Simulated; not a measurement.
# KAgF6, r2SCAN: a self-consistent calculation at fixed positions

Program: an electronic-structure code (development build), plane waves with its own PAW datasets. The cell is a known structure type with other elements put in, then strained and with its atoms displaced. It was generated, and needn't be a real material.

## Input

Lengths are in Å, energies in eV and positions fractional. Keys for the starting density, mixing and convergence are left out.

```yaml
crystal:
  lattice:
    - [3.746458, 2.048204, 2.343835]
    - [-3.85196, 2.151017, 2.414761]
    - [0.036288, -4.361755, 2.52354]
  atoms:
    - { symbol: K, position: [0.512166, 0.468693, 0.511449] }
    - { symbol: Ag, position: [0.961104, 0.965589, 0.966577] }
    - { symbol: F, position: [0.263239, 0.279278, 0.912059] }
    - { symbol: F, position: [0.943736, 0.248581, 0.329729] }
    - { symbol: F, position: [0.275535, 0.954212, 0.188187] }
    - { symbol: F, position: [0.096975, 0.736379, 0.793911] }
    - { symbol: F, position: [0.760711, 0.715505, 0.06398] }
    - { symbol: F, position: [0.734194, 0.103425, 0.75448] }
kpoints:
  mp_grid: { grid: [4, 4, 4], shift: [0.0, 0.5, 0.0] }
magnetization:
  spin_polarized: false
scf:
  occupations: { method: gaussian, width: 0.1442 }
  lower_state_search: "off"
hamiltonian:
  pseudopotentials: { kind: paw }
  xc: r2scan
basis:
  ecutwfc: 500
```

## Result

- Free energy: -13994.4932 eV per cell, -1749.3116 eV per atom (its zero depends on the PAW datasets)
- Energy extrapolated to zero smearing: -13994.4932 eV per cell
- Valence electrons: 70
- k-points at the start of the run: 32
- Spin: not polarised

Electrons near each atom are the smooth valence density's integral over a sphere (radii in Å: K 1.40, Ag 1.40, F 0.96). The spheres may overlap, only waves up to 11 Å⁻¹ are summed, and the values aren't ionic charges.

| Atom | Electrons |
|---|---|
| K 1 | 7.81 |
| Ag 2 | 20.98 |
| F 3 | 6.65 |
| F 4 | 6.62 |
| F 5 | 6.74 |
| F 6 | 6.91 |
| F 7 | 6.95 |
| F 8 | 6.79 |

Long-wave Fourier components of the smooth valence density, as its integral over the cell times exp(-iG·r), in electrons:

| h k l | d, Å | Re | Im |
|---|---|---|---|
| 0 0 1 | 4.940 | 21.0 | 5.53 |
| 0 1 0 | 4.885 | 16.6 | -0.39 |
| 1 0 0 | 4.742 | 17.6 | 2.76 |
| 1 -1 0 | 3.798 | 18.9 | -2.21 |
| 0 1 -1 | 3.790 | 20.2 | 8.24 |
| 1 0 -1 | 3.700 | 18.7 | -2.77 |
| 0 1 1 | 3.225 | 16.5 | 9.98 |
| 1 0 1 | 3.197 | 14.1 | 0.98 |
| 1 1 0 | 3.110 | 13.8 | 5.60 |
| 1 -1 1 | 3.022 | 14.6 | -4.12 |
| 1 -1 -1 | 2.999 | 16.2 | -5.09 |
| 1 1 -1 | 2.902 | 16.9 | 1.95 |
| 0 0 2 | 2.470 | 4.11 | 8.05 |
| 0 2 0 | 2.443 | 0.09 | 2.71 |

This state isn't known to be the ground state.
